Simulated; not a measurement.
# I2F2Cl2, PBE: a self-consistent calculation at fixed positions

Program: an electronic-structure code (development build), plane waves with its own PAW datasets. The cell is a known structure type with other elements put in, then strained and with its atoms displaced. It was generated, and needn't be a real material.

## Input

Lengths are in Å, energies in eV and positions fractional. Keys for the starting density, mixing and convergence are left out.

```yaml
crystal:
  lattice:
    - [4.161621, -0.016917, 0.012387]
    - [-0.014661, 3.591878, 0.020917]
    - [0.024621, 0.047972, 8.21066]
  atoms:
    - { symbol: I, position: [0.961848, 0.527449, 0.133157] }
    - { symbol: I, position: [0.548648, 0.880012, 0.878765] }
    - { symbol: F, position: [0.008741, 0.04143, 0.946948] }
    - { symbol: F, position: [0.48956, 0.472055, 0.040752] }
    - { symbol: Cl, position: [0.988715, 0.085096, 0.336617] }
    - { symbol: Cl, position: [0.482363, 0.472965, 0.671128] }
kpoints:
  mp_grid: { grid: [4, 5, 3], shift: [0.5, 0.0, 0.5] }
magnetization:
  spin_polarized: false
scf:
  occupations: { method: fermi_dirac }
  lower_state_search: "off"
hamiltonian:
  pseudopotentials: { kind: paw }
  xc: pbe
basis:
  ecutwfc: 420
```

## Result

- Free energy: -18790.1465 eV per cell, -3131.6911 eV per atom (its zero depends on the PAW datasets)
- Energy extrapolated to zero smearing: -18790.0752 eV per cell
- Valence electrons: 62
- k-points at the start of the run: 30
- Spin: not polarised

Electrons near each atom are the smooth valence density's integral over a sphere (radii in Å: I 1.40, F 0.96, Cl 1.28). The spheres may overlap, only waves up to 11 Å⁻¹ are summed, and the values aren't ionic charges.

| Atom | Electrons |
|---|---|
| I 1 | 15.30 |
| I 2 | 15.40 |
| F 3 | 6.78 |
| F 4 | 6.84 |
| Cl 5 | 6.30 |
| Cl 6 | 6.30 |

Long-wave Fourier components of the smooth valence density, as its integral over the cell times exp(-iG·r), in electrons:

| h k l | d, Å | Re | Im |
|---|---|---|---|
| 0 0 1 | 8.210 | 28.2 | -0.17 |
| 1 0 0 | 4.162 | 0.38 | 5.82 |
| 0 0 2 | 4.105 | 4.47 | 1.04 |
| 1 0 1 | 3.721 | -0.34 | -16.5 |
| 1 0 -1 | 3.703 | -1.02 | 24.0 |
| 0 1 0 | 3.592 | -3.57 | 4.41 |
| 0 1 1 | 3.305 | -6.12 | 15.9 |
| 0 1 -1 | 3.276 | 3.05 | -4.63 |
| 1 0 2 | 2.931 | -2.69 | -7.86 |
| 1 0 -2 | 2.914 | -0.41 | 6.57 |
| 0 0 3 | 2.737 | -1.03 | 1.82 |
| 1 -1 0 | 2.730 | 2.62 | 6.32 |
| 0 1 2 | 2.719 | -2.20 | 25.3 |
| 1 1 0 | 2.708 | -2.30 | -5.55 |

This state isn't known to be the ground state.
